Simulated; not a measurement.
# Nd2Si2C7, a composed functional: a self-consistent calculation at fixed positions

Program: an electronic-structure code (development build), plane waves with its own PAW datasets. The cell is a known structure type with other elements put in, at an estimated volume. It was generated, and needn't be a real material.

## Input

Lengths are in Å, energies in eV and positions fractional. Keys for the starting density, mixing and convergence are left out.

```yaml
crystal:
  lattice:
    - [3.45098572, 4.5027202, 0.0]
    - [3.45098572, -4.5027202, 0.0]
    - [1.00195282, 0.0, -4.66575071]
  atoms:
    - { symbol: Nd, position: [0.30687, 0.69313, 0.0] }
    - { symbol: Nd, position: [0.69313, 0.30687, 0.0] }
    - { symbol: Si, position: [0.2189, 0.2189, 0.5875] }
    - { symbol: Si, position: [0.7811, 0.7811, 0.4125] }
    - { symbol: C, position: [0.0, 0.0, 0.5] }
    - { symbol: C, position: [0.3831, 0.3831, 0.2849] }
    - { symbol: C, position: [0.6169, 0.6169, 0.7151] }
    - { symbol: C, position: [0.3865, 0.0857, 0.7803] }
    - { symbol: C, position: [0.9143, 0.6135, 0.2197] }
    - { symbol: C, position: [0.6135, 0.9143, 0.2197] }
    - { symbol: C, position: [0.0857, 0.3865, 0.7803] }
kpoints:
  mp_grid: { grid: [4, 4, 4], shift: [0.5, 0.5, 0.5] }
magnetization:
  spin_polarized: false
scf:
  occupations: { method: fermi_dirac, width: 0.0204 }
  lower_state_search: "off"
hamiltonian:
  pseudopotentials: { kind: paw }
  xc: { exchange: { rpw86: 0.66, b88: 0.34 }, correlation: vwn5 }
basis:
  ecutwfc: 420
```

## Result

- Free energy: -18003.5787 eV per cell, -1636.6890 eV per atom (its zero depends on the PAW datasets)
- Energy extrapolated to zero smearing: -18003.5705 eV per cell
- Valence electrons: 64
- k-points at the start of the run: 20
- Spin: not polarised

Electrons near each atom are the smooth valence density's integral over a sphere (radii in Å: Nd 1.40, Si 1.40, C 1.06). The spheres may overlap, only waves up to 11 Å⁻¹ are summed, and the values aren't ionic charges.

| Atom | Electrons |
|---|---|
| Nd 1 | 12.07 |
| Nd 2 | 12.07 |
| Si 3 | 6.35 |
| Si 4 | 6.35 |
| C 5 | 4.03 |
| C 6 | 3.98 |
| C 7 | 3.98 |
| C 8 | 3.93 |
| C 9 | 3.93 |
| C 10 | 3.93 |
| C 11 | 3.93 |

Long-wave Fourier components of the smooth valence density, as its integral over the cell times exp(-iG·r), in electrons:

| h k l | d, Å | Re | Im |
|---|---|---|---|
| 0 1 0 | 5.400 | -7.48 | 0.00 |
| 1 0 0 | 5.400 | -7.48 | 0.00 |
| 0 0 1 | 4.666 | 13.6 | 0.00 |
| 1 -1 0 | 4.503 | -4.40 | 0.00 |
| 0 1 1 | 3.866 | -3.71 | 0.00 |
| 1 0 1 | 3.866 | -3.71 | 0.00 |
| 1 1 0 | 3.374 | 4.66 | 0.00 |
| 0 1 -1 | 3.269 | -11.3 | 0.00 |
| 1 0 -1 | 3.269 | -11.3 | 0.00 |
| 1 -1 1 | 3.240 | -17.7 | 0.00 |
| 1 -1 -1 | 3.240 | -17.7 | 0.00 |
| 1 1 1 | 3.056 | 17.9 | 0.00 |
| 1 -2 0 | 2.743 | 8.71 | 0.00 |
| 2 -1 0 | 2.743 | 8.71 | 0.00 |

This state isn't known to be the ground state.
